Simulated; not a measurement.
# I6Cs2Te, r2SCAN: a self-consistent calculation at fixed positions

Program: an electronic-structure code (development build), plane waves with its own PAW datasets. The cell is strained, with displaced atoms. It was generated, and needn't be a real material. It carries a charge of -2 e.

## Input

Lengths are in Å, energies in eV and positions fractional. Keys for the starting density, mixing and convergence are left out.

```yaml
crystal:
  lattice:
    - [-0.034886, 5.737348, 5.946687]
    - [5.476965, 0.186647, 5.725154]
    - [5.707696, 5.746546, -0.044084]
  atoms:
    - { symbol: I, position: [0.76475, 0.211542, 0.275796] }
    - { symbol: I, position: [0.242226, 0.731292, 0.263689] }
    - { symbol: I, position: [0.261153, 0.751823, 0.709598] }
    - { symbol: I, position: [0.761253, 0.244884, 0.723862] }
    - { symbol: I, position: [0.233811, 0.249672, 0.744229] }
    - { symbol: I, position: [0.726632, 0.758578, 0.267157] }
    - { symbol: Cs, position: [0.216898, 0.24342, 0.253334] }
    - { symbol: Cs, position: [0.723852, 0.779455, 0.752285] }
    - { symbol: Te, position: [0.99031, 0.009421, 0.005838] }
kpoints:
  mp_grid: { grid: [3, 3, 3], shift: [0.5, 0.5, 0.5] }
magnetization:
  spin_polarized: false
scf:
  occupations: { method: fermi_dirac, width: 0.0432 }
  lower_state_search: "off"
hamiltonian:
  pseudopotentials: { kind: paw }
  xc: r2scan
total_charge: -2
basis:
  ecutwfc: 500
```

## Result

- Free energy: -63527.3597 eV per cell, -7058.5955 eV per atom (its zero depends on the PAW datasets)
- Energy extrapolated to zero smearing: -63527.3517 eV per cell
- Valence electrons: 138
- k-points at the start of the run: 14
- Spin: not polarised

Electrons near each atom are the smooth valence density's integral over a sphere (radii in Å: I 1.40, Cs 1.40, Te 1.40). The spheres may overlap, only waves up to 11 Å⁻¹ are summed, and the values aren't ionic charges.

| Atom | Electrons |
|---|---|
| I 1 | 15.23 |
| I 2 | 15.20 |
| I 3 | 15.19 |
| I 4 | 15.20 |
| I 5 | 15.21 |
| I 6 | 15.19 |
| Cs 7 | 6.72 |
| Cs 8 | 6.71 |
| Te 9 | 14.23 |

Long-wave Fourier components of the smooth valence density, as the integral over the cell of the density times exp(-iG·r), in electrons:

| h k l | d, Å | Re | Im |
|---|---|---|---|
| 0 0 1 | 6.694 | 1.70 | -0.81 |
| 1 0 0 | 6.670 | 15.7 | 0.72 |
| 1 1 1 | 6.625 | 11.0 | -0.68 |
| 0 1 0 | 6.339 | 18.6 | -0.50 |
| 1 1 0 | 5.851 | 30.0 | -1.45 |
| 1 0 1 | 5.644 | 29.3 | -1.03 |
| 0 1 1 | 5.603 | 30.0 | -3.24 |
| 1 0 -1 | 4.145 | -3.71 | 0.97 |
| 2 1 1 | 4.129 | -4.20 | -4.12 |
| 1 1 2 | 4.049 | -2.75 | -5.94 |
| 0 1 -1 | 3.998 | -5.43 | -0.26 |
| 1 2 1 | 3.954 | -4.40 | -2.11 |
| 1 -1 0 | 3.907 | -4.25 | 14.2 |
| 2 1 0 | 3.569 | 11.2 | 0.64 |

This state isn't known to be the ground state.
